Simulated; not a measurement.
# Br6Rh2, PBE: a self-consistent calculation at fixed positions

Program: an electronic-structure code (development build), plane waves with its own PAW datasets. The cell is a known structure type with other elements put in, at an estimated volume. It was generated, and needn't be a real material.

## Input

Lengths are in Å, energies in eV and positions fractional. Keys for the starting density, mixing and convergence are left out.

```yaml
crystal:
  lattice:
    - [6.229425, 0.0, 0.0]
    - [3.114712, -5.428499, 0.0]
    - [2.009919, 0.0, -5.938036]
  atoms:
    - { symbol: Br, position: [0.419, 0.656, 0.228] }
    - { symbol: Br, position: [0.925, 0.656, 0.772] }
    - { symbol: Br, position: [0.581, 0.344, 0.772] }
    - { symbol: Br, position: [0.075, 0.344, 0.228] }
    - { symbol: Rh, position: [0.167, 0.666, 0.0] }
    - { symbol: Rh, position: [0.833, 0.334, 0.0] }
    - { symbol: Br, position: [0.233, 0.0, 0.774] }
    - { symbol: Br, position: [0.767, 0.0, 0.226] }
kpoints:
  mp_grid: { grid: [4, 4, 3], shift: [0.0, 0.5, 0.5] }
magnetization:
  spin_polarized: false
scf:
  occupations: { method: fermi_dirac, width: 0.0156 }
  lower_state_search: "off"
hamiltonian:
  pseudopotentials: { kind: paw }
  xc: pbe
basis:
  ecutwfc: 420
```

## Result

- Free energy: -29508.0644 eV per cell, -3688.5080 eV per atom (its zero depends on the PAW datasets)
- Energy extrapolated to zero smearing: -29508.0644 eV per cell
- Valence electrons: 76
- k-points at the start of the run: 16
- Spin: not polarised

Electrons near each atom are the smooth valence density's integral over a sphere (radii in Å: Br 1.40, Rh 1.40). The spheres may overlap, only waves up to 11 Å⁻¹ are summed, and the values aren't ionic charges.

| Atom | Electrons |
|---|---|
| Br 1 | 6.15 |
| Br 2 | 6.15 |
| Br 3 | 6.15 |
| Br 4 | 6.15 |
| Rh 5 | 16.44 |
| Rh 6 | 16.44 |
| Br 7 | 6.13 |
| Br 8 | 6.13 |

Long-wave Fourier components of the smooth valence density, as its integral over the cell times exp(-iG·r), in electrons:

| h k l | d, Å | Re | Im |
|---|---|---|---|
| 0 0 1 | 5.938 | 34.5 | 0.00 |
| 0 1 0 | 5.428 | -15.8 | 0.00 |
| 1 0 0 | 5.184 | 15.5 | 0.00 |
| 1 1 0 | 5.184 | 15.5 | 0.00 |
| 1 0 1 | 4.600 | 14.2 | 0.00 |
| 1 1 1 | 4.600 | 14.2 | 0.00 |
| 0 1 1 | 4.007 | -12.8 | 0.00 |
| 0 1 -1 | 4.007 | -12.8 | 0.00 |
| 1 0 -1 | 3.453 | 11.4 | 0.00 |
| 1 1 -1 | 3.453 | 11.4 | 0.00 |
| 1 2 0 | 3.085 | -21.4 | 0.00 |
| 1 -1 0 | 3.085 | -21.4 | 0.00 |
| 2 1 1 | 3.062 | 20.0 | 0.00 |
| 0 0 2 | 2.969 | 5.33 | 0.00 |

This state isn't known to be the ground state.
